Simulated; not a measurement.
# Ba2AgO6W, r2SCAN +U: a self-consistent calculation at fixed positions

Program: an electronic-structure code (development build), plane waves with its own PAW datasets. The cell is a known structure type with other elements put in, at an estimated volume. It was generated, and needn't be a real material.

## Input

Lengths are in Å, energies in eV and positions fractional. Keys for the starting density, mixing and convergence are left out.

```yaml
crystal:
  lattice:
    - [0.0, 4.151425, 4.151425]
    - [4.151425, 0.0, 4.151425]
    - [4.151425, 4.151425, 0.0]
  atoms:
    - { symbol: Ba, position: [0.25, 0.25, 0.25] }
    - { symbol: Ba, position: [0.75, 0.75, 0.75] }
    - { symbol: Ag, position: [0.0, 0.0, 0.0] }
    - { symbol: O, position: [0.7375, 0.2625, 0.2625] }
    - { symbol: O, position: [0.2625, 0.7375, 0.2625] }
    - { symbol: O, position: [0.2625, 0.7375, 0.7375] }
    - { symbol: O, position: [0.7375, 0.2625, 0.7375] }
    - { symbol: O, position: [0.2625, 0.2625, 0.7375] }
    - { symbol: O, position: [0.7375, 0.7375, 0.2625] }
    - { symbol: W, position: [0.5, 0.5, 0.5] }
kpoints:
  mp_grid: { grid: [4, 4, 4], shift: [0.0, 0.0, 0.0] }
magnetization:
  spin_polarized: true
scf:
  occupations: { method: fermi_dirac }
hamiltonian:
  pseudopotentials: { kind: paw }
  xc: r2scan
  hubbard:
    projectors: all-electron-ortho-atomic
    sites: [{ species: W, l: d, u_eff: 1.36 }]
    double_counting: amf
basis:
  ecutwfc: 500
```

## Result

- Free energy: -33349.1577 eV per cell, -3334.9158 eV per atom (its zero depends on the PAW datasets)
- Energy extrapolated to zero smearing: -33349.1088 eV per cell
- Valence electrons: 89
- k-points at the start of the run: 8
- Spin: collinear
- Total spin moment of the cell: about 0.3 μB

Electrons near each atom are the smooth valence density's integral over a sphere (radii in Å: Ba 1.40, Ag 1.40, O 0.95, W 1.40). The spheres may overlap, only waves up to 11 Å⁻¹ are summed, and the values aren't ionic charges. The spin moments are the program's own, from other spheres that don't overlap.

| Atom | Electrons | Spin moment, μB |
|---|---|---|
| Ba 1 | 7.35 | 0.00 |
| Ba 2 | 7.35 | 0.00 |
| Ag 3 | 18.21 | 0.14 |
| O 4 | 5.72 | 0.02 |
| O 5 | 5.72 | 0.02 |
| O 6 | 5.72 | 0.02 |
| O 7 | 5.72 | 0.02 |
| O 8 | 5.72 | 0.02 |
| O 9 | 5.72 | 0.02 |
| W 10 | 13.04 | 0.00 |

Eigenvalues of the Hubbard occupation matrices (spin up; spin down):

- W 10 5d: 0.36 0.36 0.36 0.41 0.41; 0.36 0.36 0.36 0.41 0.41

Long-wave Fourier components of the smooth valence density, as its integral over the cell times exp(-iG·r), in electrons:

| h k l | d, Å | Re | Im |
|---|---|---|---|
| 0 0 1 | 4.794 | 3.02 | 0.00 |
| 0 1 0 | 4.794 | 3.02 | 0.00 |
| 1 0 0 | 4.794 | 3.02 | 0.00 |
| 1 1 1 | 4.794 | 3.02 | 0.00 |
| 0 1 1 | 4.151 | 24.2 | 0.00 |
| 1 0 1 | 4.151 | 24.2 | 0.00 |
| 1 1 0 | 4.151 | 24.2 | 0.00 |
| 0 1 -1 | 2.936 | 17.1 | 0.00 |
| 1 0 -1 | 2.936 | 17.1 | 0.00 |
| 1 1 2 | 2.936 | 17.1 | 0.00 |
| 1 2 1 | 2.936 | 17.1 | 0.00 |
| 1 -1 0 | 2.936 | 17.1 | 0.00 |
| 2 1 1 | 2.936 | 17.1 | 0.00 |
| 0 1 2 | 2.503 | 5.84 | 0.00 |

This state isn't known to be the ground state.
